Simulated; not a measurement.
# Nd2Pd2P2, LDA with spin-orbit coupling: a self-consistent calculation at fixed positions

Program: an electronic-structure code (development build), plane waves with its own PAW datasets. The cell is strained, with displaced atoms. It was generated, and needn't be a real material.

## Input

Lengths are in Å, energies in eV and positions fractional. Keys for the starting density, mixing and convergence are left out.

```yaml
crystal:
  lattice:
    - [2.200771, 3.718839, 0.066863]
    - [-2.191971, 3.713759, 0.032906]
    - [0.061787, 0.104809, 7.746421]
  atoms:
    - { symbol: Nd, position: [0.962744, 0.000263, 0.499554], spin: 3, spin_axis: [0.00798, 0.01353, 0.99988] }
    - { symbol: Nd, position: [0.035952, 0.972655, 0.015034], spin: 3, spin_axis: [0.00798, 0.01353, 0.99988] }
    - { symbol: Pd, position: [0.685353, 0.656819, 0.752821], spin: 1, spin_axis: [0.00798, 0.01353, 0.99988] }
    - { symbol: Pd, position: [0.335247, 0.283796, 0.232295], spin: 1, spin_axis: [0.00798, 0.01353, 0.99988] }
    - { symbol: P, position: [0.382831, 0.28019, 0.734941] }
    - { symbol: P, position: [0.677095, 0.660993, 0.251907] }
kpoints:
  mp_grid: { grid: [5, 5, 3], shift: [0.0, 0.0, 0.0] }
magnetization:
  noncollinear: true
  spin_orbit: true
scf:
  occupations: { method: fermi_dirac }
hamiltonian:
  pseudopotentials: { kind: paw_fr }
  xc: lda
basis:
  ecutwfc: 420
```

## Result

- Free energy: -29453.3715 eV per cell, -4908.8953 eV per atom (its zero depends on the PAW datasets)
- Energy extrapolated to zero smearing: -29453.0439 eV per cell
- Valence electrons: 74
- k-points at the start of the run: 75
- Spin: spinor wavefunctions
- Total spin moment of the cell: about (-1.6, -1.8, 5.7) μB

Electrons near each atom are the smooth valence density's integral over a sphere (radii in Å: Nd 1.40, Pd 1.40, P 1.39). The spheres may overlap, only waves up to 11 Å⁻¹ are summed, and the values aren't ionic charges. The spin moments are the program's own, under a smooth weight round each atom that overlaps its neighbours', so an atom can show some of a neighbour's spin and they needn't add up to the total.

| Atom | Electrons | Spin moment (x, y, z), μB |
|---|---|---|
| Nd 1 | 11.53 | -0.86, -0.90, 2.65 |
| Nd 2 | 11.53 | -0.65, -0.79, 2.75 |
| Pd 3 | 17.41 | 0.02, 0.02, -0.06 |
| Pd 4 | 17.46 | 0.01, 0.02, -0.05 |
| P 5 | 4.59 | 0.01, 0.02, -0.05 |
| P 6 | 4.63 | 0.01, 0.02, -0.05 |

Long-wave Fourier components of the smooth valence density, as its integral over the cell times exp(-iG·r), in electrons:

| h k l | d, Å | Re | Im |
|---|---|---|---|
| 0 0 1 | 7.744 | 1.64 | -1.10 |
| 0 0 2 | 3.872 | -15.5 | -4.60 |
| 1 0 0 | 3.784 | 0.84 | 1.51 |
| 0 1 0 | 3.778 | 4.37 | -0.90 |
| 1 1 0 | 3.715 | -3.72 | -0.65 |
| 1 0 1 | 3.437 | -19.9 | -4.40 |
| 0 1 1 | 3.396 | -19.2 | -4.01 |
| 0 1 -1 | 3.395 | 18.2 | 4.63 |
| 1 1 1 | 3.385 | 14.4 | 0.05 |
| 1 0 -1 | 3.364 | 18.5 | -4.35 |
| 1 1 -1 | 3.315 | -16.0 | -3.09 |
| 1 0 2 | 2.744 | 19.7 | -0.89 |
| 1 1 2 | 2.717 | 28.2 | 3.48 |
| 0 1 2 | 2.704 | 17.5 | 1.65 |

This state isn't known to be the ground state. An open f shell has many self-consistent states, and a run often ends in a higher one.
